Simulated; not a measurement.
# N6La3V2, a composed functional: a self-consistent calculation at fixed positions

Program: an electronic-structure code (development build), plane waves with its own PAW datasets. The cell matches entry 1533194 of the Crystallography Open Database, at 1.013 times its volume per atom.

## Input

Lengths are in Å, energies in eV and positions fractional. Keys for the starting density, mixing and convergence are left out.

```yaml
crystal:
  lattice:
    - [-1.9609606, 1.9609606, 10.15129794]
    - [1.9609606, -1.9609606, 10.15129794]
    - [1.9609606, 1.9609606, -10.15129794]
  atoms:
    - { symbol: "N", position: [0.9129, 0.4129, 0.5] }
    - { symbol: "N", position: [0.4129, 0.9129, 0.5] }
    - { symbol: "N", position: [0.0871, 0.5871, 0.5] }
    - { symbol: "N", position: [0.5871, 0.0871, 0.5] }
    - { symbol: La, position: [0.0, 0.0, 0.0] }
    - { symbol: V, position: [0.3977, 0.3977, 0.0] }
    - { symbol: V, position: [0.6023, 0.6023, 0.0] }
    - { symbol: "N", position: [0.3051, 0.3051, 0.0] }
    - { symbol: "N", position: [0.6949, 0.6949, 0.0] }
    - { symbol: La, position: [0.8195, 0.8195, 0.0] }
    - { symbol: La, position: [0.1805, 0.1805, 0.0] }
kpoints:
  mp_grid: { grid: [5, 5, 6], shift: [0.5, 0.5, 0.5] }
magnetization:
  spin_polarized: false
scf:
  occupations: { method: fermi_dirac }
  lower_state_search: "off"
hamiltonian:
  pseudopotentials: { kind: paw }
  xc: { exchange: { b88: 0.31, slater: 0.69 }, correlation: pbe }
basis:
  ecutwfc: 420
```

## Result

- Free energy: -26254.9682 eV per cell, -2386.8153 eV per atom (its zero depends on the PAW datasets)
- Energy extrapolated to zero smearing: -26254.9196 eV per cell
- Valence electrons: 89
- k-points at the start of the run: 45
- Spin: not polarised

Electrons near each atom are the smooth valence density's integral over a sphere (radii in Å: N 1.02, La 1.40, V 1.40). The spheres may overlap, only waves up to 11 Å⁻¹ are summed, and the values aren't ionic charges.

| Atom | Electrons |
|---|---|
| N 1 | 4.81 |
| N 2 | 4.81 |
| N 3 | 4.81 |
| N 4 | 4.81 |
| La 5 | 8.26 |
| V 6 | 13.24 |
| V 7 | 13.24 |
| N 8 | 4.74 |
| N 9 | 4.74 |
| La 10 | 8.24 |
| La 11 | 8.24 |

Long-wave Fourier components of the smooth valence density, as its integral over the cell times exp(-iG·r), in electrons:

| h k l | d, Å | Re | Im |
|---|---|---|---|
| 1 1 -1 | 10.151 | 5.60 | 0.00 |
| 2 2 -2 | 5.076 | -22.1 | 0.00 |
| 0 1 -1 | 3.851 | -7.45 | 0.00 |
| 0 1 0 | 3.851 | -7.45 | 0.00 |
| 1 0 0 | 3.851 | -7.45 | 0.00 |
| 1 0 -1 | 3.851 | -7.45 | 0.00 |
| 1 2 -2 | 3.393 | 8.22 | 0.00 |
| 2 1 -1 | 3.393 | 8.22 | 0.00 |
| 1 2 -1 | 3.393 | 8.22 | 0.00 |
| 2 1 -2 | 3.393 | 8.22 | 0.00 |
| 3 3 -3 | 3.384 | -11.4 | 0.00 |
| 2 3 -3 | 2.821 | 18.7 | 0.00 |
| 2 3 -2 | 2.821 | 18.7 | 0.00 |
| 3 2 -3 | 2.821 | 18.7 | 0.00 |

This state isn't known to be the ground state.
